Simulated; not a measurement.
# Rh3Pa, PBE with spin-orbit coupling: a self-consistent calculation at fixed positions

Program: an electronic-structure code (development build), plane waves with its own PAW datasets. The cell matches entry 1523566 of the Crystallography Open Database, at 1.005 times its volume per atom.

## Input

Lengths are in Å, energies in eV and positions fractional. Keys for the starting density, mixing and convergence are left out.

```yaml
crystal:
  lattice:
    - [4.04318, 0.0, 0.0]
    - [0.0, 4.04318, 0.0]
    - [0.0, 0.0, 4.04318]
  atoms:
    - { symbol: Rh, position: [0.0, 0.5, 0.5] }
    - { symbol: Rh, position: [0.5, 0.0, 0.5] }
    - { symbol: Rh, position: [0.5, 0.5, 0.0] }
    - { symbol: Pa, position: [0.0, 0.0, 0.0] }
kpoints:
  mp_grid: { grid: [5, 5, 5], shift: [0.5, 0.5, 0.5] }
magnetization:
  noncollinear: true
  spin_orbit: true
scf:
  occupations: { method: gaussian, width: 0.0844 }
hamiltonian:
  pseudopotentials: { kind: paw_fr }
  xc: pbe
basis:
  ecutwfc: 420
```

## Result

- Free energy: -32944.4562 eV per cell, -8236.1141 eV per atom (its zero depends on the PAW datasets)
- Energy extrapolated to zero smearing: -32944.4463 eV per cell
- Valence electrons: 64
- k-points at the start of the run: 10
- Spin: spinor wavefunctions, with every site's spin moment under 0.01 μB

Electrons near each atom are the smooth valence density's integral over a sphere (radii in Å: Rh 1.40, Pa 1.40). The spheres may overlap, only waves up to 11 Å⁻¹ are summed, and the values aren't ionic charges.

| Atom | Electrons |
|---|---|
| Rh 1 | 16.40 |
| Rh 2 | 16.40 |
| Rh 3 | 16.40 |
| Pa 4 | 9.92 |

Long-wave Fourier components of the smooth valence density, as its integral over the cell times exp(-iG·r), in electrons:

| h k l | d, Å | Re | Im |
|---|---|---|---|
| 0 0 1 | 4.043 | -5.85 | 0.00 |
| 0 1 0 | 4.043 | -5.85 | 0.00 |
| 1 0 0 | 4.043 | -5.85 | 0.00 |
| 0 1 1 | 2.859 | -6.01 | 0.00 |
| 0 1 -1 | 2.859 | -6.01 | 0.00 |
| 1 0 1 | 2.859 | -6.01 | 0.00 |
| 1 0 -1 | 2.859 | -6.01 | 0.00 |
| 1 1 0 | 2.859 | -6.01 | 0.00 |
| 1 -1 0 | 2.859 | -6.01 | 0.00 |
| 1 1 1 | 2.334 | 27.3 | 0.00 |
| 1 1 -1 | 2.334 | 27.3 | 0.00 |
| 1 -1 1 | 2.334 | 27.3 | 0.00 |
| 1 -1 -1 | 2.334 | 27.3 | 0.00 |
| 0 0 2 | 2.022 | 21.9 | 0.00 |

This state isn't known to be the ground state.
